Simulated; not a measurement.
# Ge4, r2SCAN: a self-consistent calculation at fixed positions

Program: an electronic-structure code (development build), plane waves with its own PAW datasets. The cell is a known structure type with other elements put in, then strained and with its atoms displaced. It was generated, and needn't be a real material.

## Input

Lengths are in Å, energies in eV and positions fractional. Keys for the starting density, mixing and convergence are left out.

```yaml
crystal:
  lattice:
    - [-3.404582, -0.019063, -0.002165]
    - [-0.025225, -4.460323, 0.008023]
    - [1.705724, -8.6e-05, 5.400869]
  atoms:
    - { symbol: Ge, position: [0.056477, 0.930203, 0.146167] }
    - { symbol: Ge, position: [0.604169, 0.625487, 0.197594] }
    - { symbol: Ge, position: [0.910224, 0.123822, 0.780894] }
    - { symbol: Ge, position: [0.400827, 0.405127, 0.805437] }
kpoints:
  mp_grid: { grid: [6, 4, 4], shift: [0.5, 0.5, 0.0] }
magnetization:
  spin_polarized: false
scf:
  occupations: { method: fermi_dirac, width: 0.0802 }
  lower_state_search: "off"
hamiltonian:
  pseudopotentials: { kind: paw }
  xc: r2scan
basis:
  ecutwfc: 500
```

## Result

- Free energy: -17206.0586 eV per cell, -4301.5146 eV per atom (its zero depends on the PAW datasets)
- Energy extrapolated to zero smearing: -17206.0397 eV per cell
- Valence electrons: 56
- k-points at the start of the run: 48
- Spin: not polarised

Electrons near each atom are the smooth valence density's integral over a sphere (radii in Å: Ge 1.40). The spheres may overlap, only waves up to 11 Å⁻¹ are summed, and the values aren't ionic charges.

| Atom | Electrons |
|---|---|
| Ge 1 | 13.55 |
| Ge 2 | 13.39 |
| Ge 3 | 13.75 |
| Ge 4 | 13.57 |

Long-wave Fourier components of the smooth valence density, as its integral over the cell times exp(-iG·r), in electrons:

| h k l | d, Å | Re | Im |
|---|---|---|---|
| 0 0 1 | 5.400 | 17.9 | 2.20 |
| 0 1 0 | 4.460 | 0.99 | -1.50 |
| 0 1 1 | 3.445 | 25.1 | 0.34 |
| 0 1 -1 | 3.433 | -21.3 | 3.00 |
| 1 0 -1 | 3.248 | -1.25 | -1.88 |
| 1 0 0 | 3.246 | 1.80 | 2.18 |
| 0 0 2 | 2.700 | -25.0 | -5.04 |
| 1 1 0 | 2.639 | 21.9 | -1.64 |
| 1 1 -1 | 2.638 | 22.3 | -3.23 |
| 1 -1 -1 | 2.614 | 22.7 | 1.26 |
| 1 -1 0 | 2.610 | 25.9 | 3.75 |
| 1 0 -2 | 2.475 | 0.10 | 1.52 |
| 1 0 1 | 2.472 | 4.50 | -0.28 |
| 0 1 2 | 2.313 | 14.5 | -2.40 |

This state isn't known to be the ground state.
